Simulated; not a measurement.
# K2Ag4P2S8, PBE: a self-consistent calculation at fixed positions

Program: an electronic-structure code (development build), plane waves with its own PAW datasets. The cell is a slab in vacuum. It was generated, and needn't be a real material.

## Input

Lengths are in Å, energies in eV and positions fractional. Keys for the starting density, mixing and convergence are left out.

```yaml
crystal:
  lattice:
    - [6.403414, 0.0, 0.0]
    - [-2.500293, 5.53224, 0.0]
    - [0.0, 0.0, 17.588036]
  atoms:
    - { symbol: K, position: [0.538695, 0.457822, 0.023187] }
    - { symbol: K, position: [0.903508, 0.065679, 0.319712] }
    - { symbol: Ag, position: [0.570554, 0.421919, 0.246718] }
    - { symbol: Ag, position: [0.965683, 0.038901, 0.540867] }
    - { symbol: Ag, position: [0.879763, 0.106041, 0.098621] }
    - { symbol: Ag, position: [0.278214, 0.741087, 0.393357] }
    - { symbol: P, position: [0.230886, 0.780178, 0.174184] }
    - { symbol: P, position: [0.613839, 0.379902, 0.470059] }
    - { symbol: S, position: [0.398565, 0.982953, 0.264497] }
    - { symbol: S, position: [0.772814, 0.579253, 0.562236] }
    - { symbol: S, position: [0.206555, 0.444591, 0.187351] }
    - { symbol: S, position: [0.592147, 0.048531, 0.48385] }
    - { symbol: S, position: [0.884932, 0.735184, 0.161132] }
    - { symbol: S, position: [0.294163, 0.36374, 0.458146] }
    - { symbol: S, position: [0.423376, 0.941939, 0.080938] }
    - { symbol: S, position: [0.810879, 0.554392, 0.370698] }
kpoints:
  mp_grid: { grid: [3, 3, 1], shift: [0.5, 0.0, 0.0] }
magnetization:
  spin_polarized: false
scf:
  occupations: { method: fermi_dirac }
  lower_state_search: "off"
hamiltonian:
  pseudopotentials: { kind: paw }
  xc: pbe
basis:
  ecutwfc: 420
```

## Result

- Free energy: -42170.9891 eV per cell, -2635.6868 eV per atom (its zero depends on the PAW datasets)
- Energy extrapolated to zero smearing: -42170.9525 eV per cell
- Valence electrons: 152
- k-points at the start of the run: 5
- Spin: not polarised

Electrons near each atom are the smooth valence density's integral over a sphere (radii in Å: K 1.40, Ag 1.40, P 1.39, S 1.32). The spheres may overlap, only waves up to 11 Å⁻¹ are summed, and the values aren't ionic charges.

| Atom | Electrons |
|---|---|
| K 1 | 7.80 |
| K 2 | 7.83 |
| Ag 3 | 18.03 |
| Ag 4 | 17.89 |
| Ag 5 | 17.92 |
| Ag 6 | 17.92 |
| P 7 | 5.59 |
| P 8 | 5.62 |
| S 9 | 5.53 |
| S 10 | 5.42 |
| S 11 | 5.51 |
| S 12 | 5.52 |
| S 13 | 5.41 |
| S 14 | 5.48 |
| S 15 | 5.45 |
| S 16 | 5.37 |

Long-wave Fourier components of the smooth valence density, as its integral over the cell times exp(-iG·r), in electrons:

| h k l | d, Å | Re | Im |
|---|---|---|---|
| 0 0 1 | 17.588 | -26.0 | -74.2 |
| 0 0 2 | 8.794 | 16.7 | -14.4 |
| 0 0 3 | 5.863 | -17.7 | -8.21 |
| 1 0 0 | 5.835 | 0.91 | 11.2 |
| 1 0 1 | 5.538 | -8.99 | 18.5 |
| 1 0 -1 | 5.538 | -7.10 | -3.54 |
| 0 1 0 | 5.532 | 8.38 | -4.97 |
| 0 1 1 | 5.277 | -4.05 | -3.07 |
| 0 1 -1 | 5.277 | -4.48 | -15.5 |
| 1 -1 0 | 5.232 | 13.4 | 4.47 |
| 1 -1 1 | 5.015 | -2.20 | 7.80 |
| 1 -1 -1 | 5.015 | 2.44 | -1.20 |
| 1 0 2 | 4.862 | 34.4 | -13.3 |
| 1 0 -2 | 4.862 | -7.19 | 20.5 |

This state isn't known to be the ground state.
